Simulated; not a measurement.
# NbC, r2SCAN: a self-consistent calculation at fixed positions

Program: an electronic-structure code (development build), plane waves with its own PAW datasets. The cell is a known structure type with other elements put in, then strained and with its atoms displaced. It was generated, and needn't be a real material.

## Input

Lengths are in Å, energies in eV and positions fractional. Keys for the starting density, mixing and convergence are left out.

```yaml
crystal:
  lattice:
    - [-0.000412, 2.10966, 2.109887]
    - [2.109105, 7.8e-05, 2.109397]
    - [2.110171, 2.110236, -0.000988]
  atoms:
    - { symbol: Nb, position: [0.008108, 0.995801, 0.013597] }
    - { symbol: C, position: [0.522555, 0.492037, 0.492005] }
kpoints:
  mp_grid: { grid: [7, 7, 7], shift: [0.0, 0.0, 0.0] }
magnetization:
  spin_polarized: false
scf:
  occupations: { method: fermi_dirac, width: 0.017 }
  lower_state_search: "off"
hamiltonian:
  pseudopotentials: { kind: paw }
  xc: r2scan
basis:
  ecutwfc: 500
```

## Result

- Free energy: -4815.7214 eV per cell, -2407.8607 eV per atom (its zero depends on the PAW datasets)
- Energy extrapolated to zero smearing: -4815.7207 eV per cell
- Valence electrons: 17
- k-points at the start of the run: 172
- Spin: not polarised

Electrons near each atom are the smooth valence density's integral over a sphere (radii in Å: Nb 1.40, C 1.06). The spheres may overlap, only waves up to 11 Å⁻¹ are summed, and the values aren't ionic charges.

| Atom | Electrons |
|---|---|
| Nb 1 | 12.39 |
| C 2 | 4.41 |

Long-wave Fourier components of the smooth valence density, as the integral over the cell of the density times exp(-iG·r), in electrons:

| h k l | d, Å | Re | Im |
|---|---|---|---|
| 0 0 1 | 2.437 | 3.30 | -0.55 |
| 1 0 0 | 2.437 | 3.32 | 0.01 |
| 1 1 1 | 2.436 | 3.28 | -0.50 |
| 0 1 0 | 2.436 | 3.31 | 0.04 |
| 1 1 0 | 2.110 | 5.57 | -0.24 |
| 1 0 1 | 2.110 | 5.53 | -0.69 |
| 0 1 1 | 2.110 | 5.56 | -0.09 |
| 1 0 -1 | 1.492 | 2.20 | -0.05 |
| 0 1 -1 | 1.492 | 2.20 | 0.18 |
| 1 1 2 | 1.492 | 2.18 | -0.32 |
| 2 1 1 | 1.492 | 2.18 | -0.37 |
| 1 -1 0 | 1.492 | 2.19 | -0.23 |
| 1 2 1 | 1.492 | 2.19 | -0.13 |
| 1 1 -1 | 1.273 | 0.74 | 0.08 |

This state isn't known to be the ground state.
